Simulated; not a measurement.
# GeBrCu3S3, a composed functional: a self-consistent calculation at fixed positions

Program: an electronic-structure code (development build), plane waves with its own PAW datasets. The cell is a known structure type with other elements put in, at an estimated volume. It was generated, and needn't be a real material.

## Input

Lengths are in Å, energies in eV and positions fractional. Keys for the starting density, mixing and convergence are left out.

```yaml
crystal:
  lattice:
    - [3.560792, 2.055824, 3.354737]
    - [-3.560792, 2.055824, 3.354737]
    - [0.0, -4.111648, 3.354737]
  atoms:
    - { symbol: Ge, position: [0.25, 0.25, 0.25] }
    - { symbol: Br, position: [0.5691, 0.5691, 0.5691] }
    - { symbol: Cu, position: [0.7684, 0.1991, 0.7684] }
    - { symbol: Cu, position: [0.7684, 0.7684, 0.1991] }
    - { symbol: Cu, position: [0.1991, 0.7684, 0.7684] }
    - { symbol: S, position: [0.9734, 0.4641, 0.9734] }
    - { symbol: S, position: [0.9734, 0.9734, 0.4641] }
    - { symbol: S, position: [0.4641, 0.9734, 0.9734] }
kpoints:
  mp_grid: { grid: [2, 2, 2], shift: [0, 0, 0] }
magnetization:
  spin_polarized: false
scf:
  occupations: { method: fermi_dirac, width: 0.1292 }
hamiltonian:
  pseudopotentials: { kind: paw }
  xc:
    exchange: pbe
    correlation: pbe
    exx: { coeff: 0.236, omega: 0.221 }
basis:
  ecutwfc: 420
```

## Result

The hybrid ran on the mesh above. Its free energy and density were then corrected to a 4×4×4 mesh, by adding the change that a PBE run showed between the two meshes.

- Free energy: -29662.2754 eV per cell, -3707.7844 eV per atom (its zero depends on the PAW datasets)
- Valence electrons: 96
- k-points at the start of the run: 4
- Spin: not polarised

Electrons near each atom are the smooth valence density's integral over a sphere (radii in Å: Ge 1.40, Br 1.40, Cu 1.40, S 1.32). The spheres may overlap, only waves up to 11 Å⁻¹ are summed, and the values aren't ionic charges.

| Atom | Electrons |
|---|---|
| Ge 1 | 12.88 |
| Br 2 | 6.25 |
| Cu 3 | 18.92 |
| Cu 4 | 18.92 |
| Cu 5 | 18.92 |
| S 6 | 5.51 |
| S 7 | 5.51 |
| S 8 | 5.51 |

Long-wave Fourier components of the smooth valence density, as its integral over the cell times exp(-iG·r), in electrons:

| h k l | d, Å | Re | Im |
|---|---|---|---|
| 0 0 1 | 5.259 | 9.25 | 8.56 |
| 0 1 0 | 5.259 | 9.25 | 8.56 |
| 1 0 0 | 5.259 | 9.25 | 8.56 |
| 0 1 1 | 3.899 | 4.35 | 5.47 |
| 1 0 1 | 3.899 | 4.35 | 5.47 |
| 1 1 0 | 3.899 | 4.35 | 5.47 |
| 1 0 -1 | 3.561 | -1.95 | 0.00 |
| 1 -1 0 | 3.561 | -1.95 | 0.00 |
| 0 1 -1 | 3.561 | -1.95 | 0.00 |
| 1 1 1 | 3.355 | -13.0 | 54.1 |
| 1 -1 1 | 2.948 | -8.43 | -49.5 |
| 1 -1 -1 | 2.948 | -8.43 | 49.5 |
| 1 1 -1 | 2.948 | -8.43 | -49.5 |
| 0 0 2 | 2.629 | -39.6 | -1.39 |

This state isn't known to be the ground state.
